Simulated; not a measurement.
# PtMnSb, a composed functional: a self-consistent calculation at fixed positions

Program: an electronic-structure code (development build), plane waves with its own PAW datasets. The cell is strained, with displaced atoms. It was generated, and needn't be a real material.

## Input

Lengths are in Å, energies in eV and positions fractional. Keys for the starting density, mixing and convergence are left out.

```yaml
crystal:
  lattice:
    - [-0.000893, 3.119923, 3.115325]
    - [3.116026, -0.000517, 3.114949]
    - [3.11583, 3.119351, -0.00032]
  atoms:
    - { symbol: Pt, position: [0.242217, 0.275531, 0.254228], spin: 0.0 }
    - { symbol: Mn, position: [0.022743, 0.01269, 0.984717], spin: 4.5 }
    - { symbol: Sb, position: [0.561868, 0.415728, 0.518447], spin: 0.0 }
kpoints:
  mp_grid: { grid: [5, 5, 5], shift: [0, 0, 0] }
magnetization:
  spin_polarized: true
scf:
  occupations: { method: fermi_dirac, width: 0.0193 }
hamiltonian:
  pseudopotentials: { kind: paw }
  xc:
    exchange: pbe
    correlation: pbe
    exx: [{ coeff: 0.212, omega: 1.183 }, { coeff: 0.113 }]
basis:
  ecutwfc: 420
```

## Result

- Free energy: -22910.4207 eV per cell, -7636.8069 eV per atom (its zero depends on the PAW datasets)
- Energy extrapolated to zero smearing: -22910.4206 eV per cell
- Valence electrons: 48
- k-points at the start of the run: 63
- Spin: collinear
- Total spin moment of the cell: about 4.3 μB

Electrons near each atom are the smooth valence density's integral over a sphere (radii in Å: Pt 1.40, Mn 1.40, Sb 1.40). The spheres may overlap, only waves up to 11 Å⁻¹ are summed, and the values aren't ionic charges. The spin moments are the program's own, from other spheres that don't overlap.

| Atom | Electrons | Spin moment, μB |
|---|---|---|
| Pt 1 | 17.29 | 0.11 |
| Mn 2 | 14.10 | 4.20 |
| Sb 3 | 13.28 | -0.05 |

Long-wave Fourier components of the smooth valence density, as its integral over the cell times exp(-iG·r), in electrons:

| h k l | d, Å | Re | Im |
|---|---|---|---|
| 1 0 0 | 3.600 | 2.54 | -10.4 |
| 0 1 0 | 3.599 | 0.56 | -18.5 |
| 0 0 1 | 3.599 | 0.92 | -10.3 |
| 1 1 1 | 3.599 | 2.90 | 10.8 |
| 1 0 1 | 3.120 | 7.27 | -5.16 |
| 0 1 1 | 3.116 | 7.84 | 5.94 |
| 1 1 0 | 3.115 | 8.11 | 0.18 |
| 1 -1 0 | 2.205 | 19.5 | -4.17 |
| 2 1 1 | 2.204 | 21.4 | -5.16 |
| 1 1 2 | 2.204 | 22.1 | -2.06 |
| 0 1 -1 | 2.204 | 20.7 | 1.51 |
| 1 0 -1 | 2.204 | 21.7 | -3.13 |
| 1 2 1 | 2.203 | 20.8 | -0.42 |
| 2 0 1 | 1.881 | 3.14 | 8.47 |

This state isn't known to be the ground state.
